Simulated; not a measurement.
# Lu10Ge6, a composed functional: a self-consistent calculation at fixed positions

Program: an electronic-structure code (development build), plane waves with its own PAW datasets. The cell is a known structure type with other elements put in, at an estimated volume. It was generated, and needn't be a real material.

## Input

Lengths are in Å, energies in eV and positions fractional. Keys for the starting density, mixing and convergence are left out.

```yaml
crystal:
  lattice:
    - [4.211589, 7.294687, 0.0]
    - [-4.211589, 7.294687, 0.0]
    - [0.0, 0.0, 6.382656]
  atoms:
    - { symbol: Lu, position: [0.3333, 0.3334, 0.0] }
    - { symbol: Lu, position: [0.6666, 0.6667, 0.5] }
    - { symbol: Lu, position: [0.6667, 0.6666, 0.0] }
    - { symbol: Lu, position: [0.3334, 0.3333, 0.5] }
    - { symbol: Ge, position: [0.6047, 0.3953, 0.25] }
    - { symbol: Ge, position: [0.6047, 0.0, 0.75] }
    - { symbol: Ge, position: [0.0, 0.6047, 0.25] }
    - { symbol: Ge, position: [0.3953, 0.6047, 0.75] }
    - { symbol: Ge, position: [0.3953, 0.0, 0.25] }
    - { symbol: Ge, position: [0.0, 0.3953, 0.75] }
    - { symbol: Lu, position: [0.2415, 0.7585, 0.25] }
    - { symbol: Lu, position: [0.2415, 0.0, 0.75] }
    - { symbol: Lu, position: [0.0, 0.2415, 0.25] }
    - { symbol: Lu, position: [0.7585, 0.2415, 0.75] }
    - { symbol: Lu, position: [0.7585, 0.0, 0.25] }
    - { symbol: Lu, position: [0.0, 0.7585, 0.75] }
kpoints:
  mp_grid: { grid: [3, 3, 3], shift: [0.0, 0.0, 0.5] }
magnetization:
  spin_polarized: false
scf:
  occupations: { method: fermi_dirac }
  lower_state_search: "off"
hamiltonian:
  pseudopotentials: { kind: paw }
  xc: { exchange: slater, correlation: none }
basis:
  ecutwfc: 420
```

## Result

- Free energy: -167782.9031 eV per cell, -10486.4314 eV per atom (its zero depends on the PAW datasets)
- Energy extrapolated to zero smearing: -167782.7715 eV per cell
- Valence electrons: 334
- k-points at the start of the run: 10
- Spin: not polarised

Electrons near each atom are the smooth valence density's integral over a sphere (radii in Å: Lu 1.40, Ge 1.40). The spheres may overlap, only waves up to 11 Å⁻¹ are summed, and the values aren't ionic charges.

| Atom | Electrons |
|---|---|
| Lu 1 | 22.91 |
| Lu 2 | 22.91 |
| Lu 3 | 22.91 |
| Lu 4 | 22.91 |
| Ge 5 | 12.99 |
| Ge 6 | 12.99 |
| Ge 7 | 12.99 |
| Ge 8 | 12.99 |
| Ge 9 | 12.99 |
| Ge 10 | 12.99 |
| Lu 11 | 22.77 |
| Lu 12 | 22.76 |
| Lu 13 | 22.76 |
| Lu 14 | 22.77 |
| Lu 15 | 22.76 |
| Lu 16 | 22.76 |

Long-wave Fourier components of the smooth valence density, as its integral over the cell times exp(-iG·r), in electrons:

| h k l | d, Å | Re | Im |
|---|---|---|---|
| 1 1 0 | 7.295 | -10.2 | 0.00 |
| 0 1 0 | 7.295 | -10.2 | 0.00 |
| 1 0 0 | 7.295 | -10.2 | 0.00 |
| 0 1 1 | 4.803 | -0.02 | 0.00 |
| 0 1 -1 | 4.803 | -0.02 | 0.00 |
| 1 0 1 | 4.803 | 0.02 | 0.00 |
| 1 0 -1 | 4.803 | 0.02 | 0.00 |
| 1 2 0 | 4.212 | 14.6 | 0.00 |
| 2 1 0 | 4.212 | 14.6 | 0.00 |
| 1 -1 0 | 4.212 | 14.6 | 0.00 |
| 2 2 0 | 3.647 | -43.0 | 0.00 |
| 0 2 0 | 3.647 | -43.0 | 0.00 |
| 2 0 0 | 3.647 | -43.0 | 0.00 |
| 1 2 1 | 3.515 | 24.1 | 0.00 |

This state isn't known to be the ground state.
